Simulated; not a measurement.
# Cs4In2Ag2Cl12, r2SCAN: a self-consistent calculation at fixed positions

Program: an electronic-structure code (development build), plane waves with its own PAW datasets. The cell is a slab in vacuum. It was generated, and needn't be a real material.

## Input

Lengths are in Å, energies in eV and positions fractional. Keys for the starting density, mixing and convergence are left out.

```yaml
crystal:
  lattice:
    - [7.103808, 0.0, 0.0]
    - [-3.83195, -6.53923, 0.0]
    - [0.0, 0.0, 27.27334122]
  atoms:
    - { symbol: Cs, position: [0.412144, 0.516168, 0.42520364] }
    - { symbol: Cs, position: [0.725108, 0.145608, 0.63451967] }
    - { symbol: Cs, position: [0.784597, 0.196505, 0.31343291] }
    - { symbol: Cs, position: [0.095023, 0.847938, 0.53090731] }
    - { symbol: In, position: [0.11828, 0.87956, 0.36373487] }
    - { symbol: In, position: [0.414973, 0.506746, 0.58737205] }
    - { symbol: Ag, position: [0.773324, 0.192099, 0.47579278] }
    - { symbol: Ag, position: [0.066725, 0.840464, 0.68834035] }
    - { symbol: Cl, position: [0.271031, 0.197008, 0.31460401] }
    - { symbol: Cl, position: [0.591165, 0.83492, 0.53042327] }
    - { symbol: Cl, position: [0.404718, 0.013092, 0.42051381] }
    - { symbol: Cl, position: [0.716376, 0.636312, 0.63211415] }
    - { symbol: Cl, position: [0.926081, 0.545115, 0.42285602] }
    - { symbol: Cl, position: [0.25203, 0.170365, 0.63783227] }
    - { symbol: Cl, position: [0.80867, 0.708878, 0.31165965] }
    - { symbol: Cl, position: [0.087657, 0.340835, 0.53019168] }
    - { symbol: Cl, position: [0.956624, 0.028659, 0.41488216] }
    - { symbol: Cl, position: [0.253373, 0.646246, 0.63452198] }
    - { symbol: Cl, position: [0.297512, 0.722941, 0.31682734] }
    - { symbol: Cl, position: [0.570974, 0.339629, 0.52819068] }
kpoints:
  mp_grid: { grid: [3, 3, 1], shift: [0.5, 0.0, 0.0] }
magnetization:
  spin_polarized: false
scf:
  occupations: { method: fermi_dirac }
  lower_state_search: "off"
hamiltonian:
  pseudopotentials: { kind: paw }
  xc: r2scan
efield:
  axis: 3
  dipole_correction: true
  amplitude: 0.001
basis:
  ecutwfc: 500
```

## Result

- Free energy: -62207.0314 eV per cell, -3110.3516 eV per atom (its zero depends on the PAW datasets)
- Energy extrapolated to zero smearing: -62206.9582 eV per cell
- Valence electrons: 184
- k-points at the start of the run: 5
- Spin: not polarised

Electrons near each atom are the smooth valence density's integral over a sphere (radii in Å: Cs 1.40, In 1.40, Ag 1.40, Cl 1.28). The spheres may overlap, only waves up to 11 Å⁻¹ are summed, and the values aren't ionic charges.

| Atom | Electrons |
|---|---|
| Cs 1 | 6.69 |
| Cs 2 | 6.68 |
| Cs 3 | 6.68 |
| Cs 4 | 6.68 |
| In 5 | 11.55 |
| In 6 | 11.59 |
| Ag 7 | 17.93 |
| Ag 8 | 17.84 |
| Cl 9 | 6.23 |
| Cl 10 | 6.24 |
| Cl 11 | 6.31 |
| Cl 12 | 6.37 |
| Cl 13 | 6.23 |
| Cl 14 | 6.25 |
| Cl 15 | 6.22 |
| Cl 16 | 6.29 |
| Cl 17 | 6.29 |
| Cl 18 | 6.31 |
| Cl 19 | 6.21 |
| Cl 20 | 6.24 |

Long-wave Fourier components of the smooth valence density, as its integral over the cell times exp(-iG·r), in electrons:

| h k l | d, Å | Re | Im |
|---|---|---|---|
| 0 0 1 | 27.273 | -132 | -2.19 |
| 0 0 2 | 13.637 | 27.5 | -0.39 |
| 0 0 3 | 9.091 | 34.1 | 3.06 |
| 0 0 4 | 6.818 | -20.3 | 1.33 |
| 0 1 0 | 6.539 | 13.2 | 6.41 |
| 0 1 1 | 6.359 | -14.4 | -1.67 |
| 0 1 -1 | 6.359 | 4.02 | 10.7 |
| 1 -1 0 | 6.353 | -0.40 | -14.4 |
| 1 -1 1 | 6.187 | 7.50 | 9.88 |
| 1 -1 -1 | 6.187 | -0.51 | -7.61 |
| 1 0 0 | 6.129 | 15.8 | -6.14 |
| 1 0 1 | 5.980 | 0.92 | -1.72 |
| 1 0 -1 | 5.980 | -10.2 | -1.15 |
| 0 1 2 | 5.896 | -2.23 | -9.98 |

This state isn't known to be the ground state.
